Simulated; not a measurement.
# Ge2Te2I2, r2SCAN: a self-consistent calculation at fixed positions

Program: an electronic-structure code (development build), plane waves with its own PAW datasets. The cell is a known structure type with other elements put in, then strained and with its atoms displaced. It was generated, and needn't be a real material.

## Input

Lengths are in Å, energies in eV and positions fractional. Keys for the starting density, mixing and convergence are left out.

```yaml
crystal:
  lattice:
    - [7.209193, -0.035142, 0.024437]
    - [0.37462, 5.700102, 3.752696]
    - [-1.104599, -0.977632, 3.766054]
  atoms:
    - { symbol: Ge, position: [0.740602, 0.499632, 0.60699] }
    - { symbol: Ge, position: [0.235701, 0.479348, 0.412651] }
    - { symbol: Te, position: [0.096646, 0.259004, 0.944027] }
    - { symbol: Te, position: [0.90057, 0.74072, 0.058844] }
    - { symbol: I, position: [0.635531, 0.181684, 0.275638] }
    - { symbol: I, position: [0.370126, 0.797462, 0.783971] }
kpoints:
  mp_grid: { grid: [3, 3, 5], shift: [0.0, 0.5, 0.5] }
magnetization:
  spin_polarized: false
scf:
  occupations: { method: fermi_dirac, width: 0.0599 }
  lower_state_search: "off"
hamiltonian:
  pseudopotentials: { kind: paw }
  xc: r2scan
basis:
  ecutwfc: 500
```

## Result

- Free energy: -37651.2154 eV per cell, -6275.2026 eV per atom (its zero depends on the PAW datasets)
- Energy extrapolated to zero smearing: -37651.1911 eV per cell
- Valence electrons: 94
- k-points at the start of the run: 23
- Spin: not polarised

Electrons near each atom are the smooth valence density's integral over a sphere (radii in Å: Ge 1.40, Te 1.40, I 1.40). The spheres may overlap, only waves up to 11 Å⁻¹ are summed, and the values aren't ionic charges.

| Atom | Electrons |
|---|---|
| Ge 1 | 12.60 |
| Ge 2 | 12.69 |
| Te 3 | 14.06 |
| Te 4 | 14.01 |
| I 5 | 15.05 |
| I 6 | 15.04 |

Long-wave Fourier components of the smooth valence density, as its integral over the cell times exp(-iG·r), in electrons:

| h k l | d, Å | Re | Im |
|---|---|---|---|
| 1 0 0 | 6.872 | 3.12 | 0.58 |
| 0 1 0 | 6.464 | -16.1 | -0.93 |
| 1 1 0 | 5.086 | -5.39 | 0.18 |
| 1 -1 0 | 4.404 | -10.3 | 2.12 |
| 0 1 1 | 3.767 | 1.38 | 2.70 |
| 1 0 -1 | 3.749 | 6.42 | -1.20 |
| 0 0 1 | 3.690 | 3.69 | 0.76 |
| 1 -1 -1 | 3.662 | 12.3 | 0.21 |
| 2 0 0 | 3.436 | -15.6 | -2.83 |
| 2 1 0 | 3.232 | -20.5 | 3.26 |
| 0 2 0 | 3.232 | -16.0 | 0.46 |
| 1 2 0 | 3.101 | 9.07 | 2.74 |
| 1 1 1 | 3.033 | 24.7 | -1.62 |
| 2 0 -1 | 2.999 | 35.1 | 6.34 |

This state isn't known to be the ground state.
